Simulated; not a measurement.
# Ni2Br2, a composed functional: a self-consistent calculation at fixed positions

Program: an electronic-structure code (development build), plane waves with its own PAW datasets. The cell is a known structure type with other elements put in, then strained and with its atoms displaced. It was generated, and needn't be a real material.

## Input

Lengths are in Å, energies in eV and positions fractional. Keys for the starting density, mixing and convergence are left out.

```yaml
crystal:
  lattice:
    - [1.911559, 3.318412, -0.015096]
    - [-1.924042, 3.325619, -8.5e-05]
    - [-0.020526, -0.011985, 5.208513]
  atoms:
    - { symbol: Ni, position: [0.015257, 0.00902, 0.99896] }
    - { symbol: Ni, position: [0.001129, 0.987137, 0.512613] }
    - { symbol: Br, position: [0.329651, 0.332606, 0.253152] }
    - { symbol: Br, position: [0.679471, 0.668208, 0.781503] }
kpoints:
  mp_grid: { grid: [5, 5, 4], shift: [0.0, 0.5, 0.0] }
magnetization:
  spin_polarized: false
scf:
  occupations: { method: fermi_dirac, width: 0.0112 }
  lower_state_search: "off"
hamiltonian:
  pseudopotentials: { kind: paw }
  xc: { exchange: { b88: 0.74, rpw86: 0.26 }, correlation: pbe }
basis:
  ecutwfc: 420
```

## Result

- Free energy: -17306.4418 eV per cell, -4326.6105 eV per atom (its zero depends on the PAW datasets)
- Energy extrapolated to zero smearing: -17306.4410 eV per cell
- Valence electrons: 50
- k-points at the start of the run: 51
- Spin: not polarised

Electrons near each atom are the smooth valence density's integral over a sphere (radii in Å: Ni 1.38, Br 1.40). The spheres may overlap, only waves up to 11 Å⁻¹ are summed, and the values aren't ionic charges.

| Atom | Electrons |
|---|---|
| Ni 1 | 17.68 |
| Ni 2 | 17.50 |
| Br 3 | 6.24 |
| Br 4 | 6.28 |

Long-wave Fourier components of the smooth valence density, as its integral over the cell times exp(-iG·r), in electrons:

| h k l | d, Å | Re | Im |
|---|---|---|---|
| 0 0 1 | 5.208 | 0.95 | 1.29 |
| 0 1 0 | 3.327 | 25.2 | 0.35 |
| 1 1 0 | 3.322 | 24.7 | -1.00 |
| 1 0 0 | 3.316 | 25.4 | -1.38 |
| 0 1 1 | 2.810 | -4.48 | -0.18 |
| 1 0 -1 | 2.809 | 4.13 | -1.99 |
| 1 1 -1 | 2.807 | -4.34 | -4.46 |
| 0 1 -1 | 2.798 | 4.16 | -2.53 |
| 1 1 1 | 2.795 | 3.66 | -2.37 |
| 1 0 1 | 2.786 | -4.45 | 0.58 |
| 0 0 2 | 2.604 | 21.2 | -0.95 |
| 1 0 -2 | 2.057 | 22.4 | 0.64 |
| 0 1 2 | 2.055 | 22.1 | -1.41 |
| 1 1 -2 | 2.054 | 21.8 | 0.83 |

This state isn't known to be the ground state.
